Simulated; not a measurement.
# O, PBE: a self-consistent calculation at fixed positions

Program: an electronic-structure code (development build), plane waves with its own PAW datasets. The system is an isolated atom, molecule or cluster in a periodic box.

## Input

Lengths are in Å, energies in eV and positions fractional. Keys for the starting density, mixing and convergence are left out.

```yaml
crystal:
  lattice:
    - [7.628382, 0.0, 0.0]
    - [0.0, 6.293781, 0.0]
    - [0.0, 0.0, 5.582104]
  atoms:
    - { symbol: O, position: [0.386473, 0.829729, 0.524967] }
kpoints:
  mp_grid: { grid: [1, 1, 1], shift: [0.0, 0.0, 0.0] }
magnetization:
  spin_polarized: false
scf:
  occupations: { method: fermi_dirac }
  lower_state_search: "off"
hamiltonian:
  pseudopotentials: { kind: paw }
  xc: pbe
basis:
  ecutwfc: 420
```

## Result

- Free energy: -560.3283 eV per cell, -560.3283 eV per atom (its zero depends on the PAW datasets)
- Energy extrapolated to zero smearing: -560.1374 eV per cell
- Valence electrons: 6
- k-points at the start of the run: 1
- Spin: not polarised

Electrons near each atom are the smooth valence density's integral over a sphere (radii in Å: O 0.95). The spheres may overlap, only waves up to 11 Å⁻¹ are summed, and the values aren't ionic charges.

| Atom | Electrons |
|---|---|
| O 1 | 5.00 |

Long-wave Fourier components of the smooth valence density, as its integral over the cell times exp(-iG·r), in electrons:

| h k l | d, Å | Re | Im |
|---|---|---|---|
| 1 0 0 | 7.628 | -4.27 | -3.69 |
| 0 1 0 | 6.294 | 2.64 | 4.82 |
| 0 0 1 | 5.582 | -5.30 | 0.84 |
| 1 1 0 | 4.855 | 1.09 | -5.06 |
| 1 -1 0 | 4.855 | -4.85 | 1.81 |
| 1 0 1 | 4.505 | 4.30 | 2.68 |
| 1 0 -1 | 4.505 | 3.27 | 3.87 |
| 0 1 1 | 4.176 | -3.02 | -3.91 |
| 0 1 -1 | 4.176 | -1.67 | -4.65 |
| 2 0 0 | 3.814 | 0.68 | 4.71 |
| 1 1 1 | 3.663 | -0.26 | 4.66 |
| 1 1 -1 | 3.663 | -1.69 | 4.36 |
| 1 -1 1 | 3.663 | 4.07 | -2.29 |
| 1 -1 -1 | 3.663 | 4.58 | -0.93 |

This state isn't known to be the ground state.
